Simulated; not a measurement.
# Co6Cl8, a composed functional: a self-consistent calculation at fixed positions

Program: an electronic-structure code (development build), plane waves with its own PAW datasets. The cell is a known structure type with other elements put in, at an estimated volume. It was generated, and needn't be a real material.

## Input

Lengths are in Å, energies in eV and positions fractional. Keys for the starting density, mixing and convergence are left out.

```yaml
crystal:
  lattice:
    - [0.0, 5.41037114, 5.41037114]
    - [5.41037114, 0.0, 5.41037114]
    - [5.41037114, 5.41037114, 0.0]
  atoms:
    - { symbol: Co, position: [0.125, 0.125, 0.125] }
    - { symbol: Co, position: [0.875, 0.875, 0.875] }
    - { symbol: Co, position: [0.5, 0.5, 0.5] }
    - { symbol: Co, position: [0.0, 0.5, 0.5] }
    - { symbol: Co, position: [0.5, 0.5, 0.0] }
    - { symbol: Co, position: [0.5, 0.0, 0.5] }
    - { symbol: Cl, position: [0.25468, 0.25468, 0.25468] }
    - { symbol: Cl, position: [0.26404, 0.74532, 0.74532] }
    - { symbol: Cl, position: [0.25468, 0.25468, 0.73596] }
    - { symbol: Cl, position: [0.74532, 0.26404, 0.74532] }
    - { symbol: Cl, position: [0.73596, 0.25468, 0.25468] }
    - { symbol: Cl, position: [0.74532, 0.74532, 0.74532] }
    - { symbol: Cl, position: [0.25468, 0.73596, 0.25468] }
    - { symbol: Cl, position: [0.74532, 0.74532, 0.26404] }
kpoints:
  mp_grid: { grid: [3, 3, 3], shift: [0.0, 0.0, 0.0] }
magnetization:
  spin_polarized: false
scf:
  occupations: { method: fermi_dirac }
  lower_state_search: "off"
hamiltonian:
  pseudopotentials: { kind: paw }
  xc: { exchange: r2scan, correlation: pbesol }
basis:
  ecutwfc: 500
```

## Result

- Free energy: -39504.3473 eV per cell, -2821.7391 eV per atom (its zero depends on the PAW datasets)
- Energy extrapolated to zero smearing: -39503.8231 eV per cell
- Valence electrons: 158
- k-points at the start of the run: 4
- Spin: not polarised

Electrons near each atom are the smooth valence density's integral over a sphere (radii in Å: Co 1.39, Cl 1.28). The spheres may overlap, only waves up to 11 Å⁻¹ are summed, and the values aren't ionic charges.

| Atom | Electrons |
|---|---|
| Co 1 | 16.10 |
| Co 2 | 16.10 |
| Co 3 | 15.88 |
| Co 4 | 15.88 |
| Co 5 | 15.88 |
| Co 6 | 15.88 |
| Cl 7 | 6.21 |
| Cl 8 | 6.21 |
| Cl 9 | 6.21 |
| Cl 10 | 6.21 |
| Cl 11 | 6.21 |
| Cl 12 | 6.21 |
| Cl 13 | 6.21 |
| Cl 14 | 6.21 |

Long-wave Fourier components of the smooth valence density, as its integral over the cell times exp(-iG·r), in electrons:

| h k l | d, Å | Re | Im |
|---|---|---|---|
| 0 0 1 | 6.247 | -11.2 | 0.00 |
| 0 1 0 | 6.247 | -11.2 | 0.00 |
| 1 0 0 | 6.247 | -11.2 | 0.00 |
| 1 1 1 | 6.247 | 11.2 | 0.00 |
| 0 1 -1 | 3.826 | 27.8 | 0.00 |
| 1 0 -1 | 3.826 | 27.8 | 0.00 |
| 1 1 2 | 3.826 | -27.8 | 0.00 |
| 1 2 1 | 3.826 | -27.8 | 0.00 |
| 1 -1 0 | 3.826 | 27.8 | 0.00 |
| 2 1 1 | 3.826 | -27.8 | 0.00 |
| 0 1 2 | 3.263 | -44.1 | 0.00 |
| 0 2 1 | 3.263 | -44.1 | 0.00 |
| 1 0 2 | 3.263 | -44.1 | 0.00 |
| 1 1 -1 | 3.263 | 44.1 | 0.00 |

This state isn't known to be the ground state.
